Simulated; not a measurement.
# K2Sm2S4, PBE: a self-consistent calculation at fixed positions

Program: an electronic-structure code (development build), plane waves with its own PAW datasets. The cell is strained, with displaced atoms. It was generated, and needn't be a real material.

## Input

Lengths are in Å, energies in eV and positions fractional. Keys for the starting density, mixing and convergence are left out.

```yaml
crystal:
  lattice:
    - [6.348525, 3.414409, 0.134685]
    - [-2.296777, 3.727222, -0.066758]
    - [2.294653, 1.104586, 7.387158]
  atoms:
    - { symbol: K, position: [0.002255, 0.001987, 0.996059] }
    - { symbol: K, position: [0.49651, 0.500197, 0.99619] }
    - { symbol: Sm, position: [0.000209, 0.492904, 0.495815] }
    - { symbol: Sm, position: [0.494277, 0.000796, 0.498423] }
    - { symbol: S, position: [0.264768, 0.508249, 0.711127] }
    - { symbol: S, position: [0.764858, 0.004583, 0.698198] }
    - { symbol: S, position: [0.235753, 0.009991, 0.284313] }
    - { symbol: S, position: [0.731248, 0.48426, 0.293916] }
kpoints:
  mp_grid: { grid: [3, 4, 3], shift: [0.0, 0.0, 0.5] }
magnetization:
  spin_polarized: false
scf:
  occupations: { method: fermi_dirac }
  lower_state_search: "off"
hamiltonian:
  pseudopotentials: { kind: paw }
  xc: pbe
basis:
  ecutwfc: 420
```

## Result

- Free energy: -23178.0006 eV per cell, -2897.2501 eV per atom (its zero depends on the PAW datasets)
- Energy extrapolated to zero smearing: -23177.1995 eV per cell
- Valence electrons: 74
- k-points at the start of the run: 19
- Spin: not polarised

Electrons near each atom are the smooth valence density's integral over a sphere (radii in Å: K 1.40, Sm 1.40, S 1.32). The spheres may overlap, only waves up to 11 Å⁻¹ are summed, and the values aren't ionic charges.

| Atom | Electrons |
|---|---|
| K 1 | 7.84 |
| K 2 | 7.84 |
| Sm 3 | 13.57 |
| Sm 4 | 13.57 |
| S 5 | 5.30 |
| S 6 | 5.30 |
| S 7 | 5.30 |
| S 8 | 5.30 |

Long-wave Fourier components of the smooth valence density, as its integral over the cell times exp(-iG·r), in electrons:

| h k l | d, Å | Re | Im |
|---|---|---|---|
| 0 0 1 | 7.336 | -17.9 | -0.24 |
| 1 0 0 | 6.765 | -0.14 | -0.80 |
| 1 0 1 | 6.123 | 0.06 | -0.56 |
| 0 1 0 | 4.369 | 0.03 | -1.25 |
| 1 0 -1 | 4.296 | -0.01 | -0.31 |
| 1 0 2 | 3.816 | 0.23 | 0.17 |
| 0 1 -1 | 3.804 | 0.61 | 0.58 |
| 1 -1 0 | 3.748 | -7.66 | 0.21 |
| 0 1 1 | 3.706 | -0.77 | 0.61 |
| 1 -1 1 | 3.672 | 18.1 | 0.21 |
| 0 0 2 | 3.668 | 19.9 | 0.84 |
| 1 1 0 | 3.597 | -6.55 | -0.76 |
| 2 0 1 | 3.570 | -7.32 | -0.65 |
| 1 1 1 | 3.451 | 17.6 | 1.15 |

This state isn't known to be the ground state.
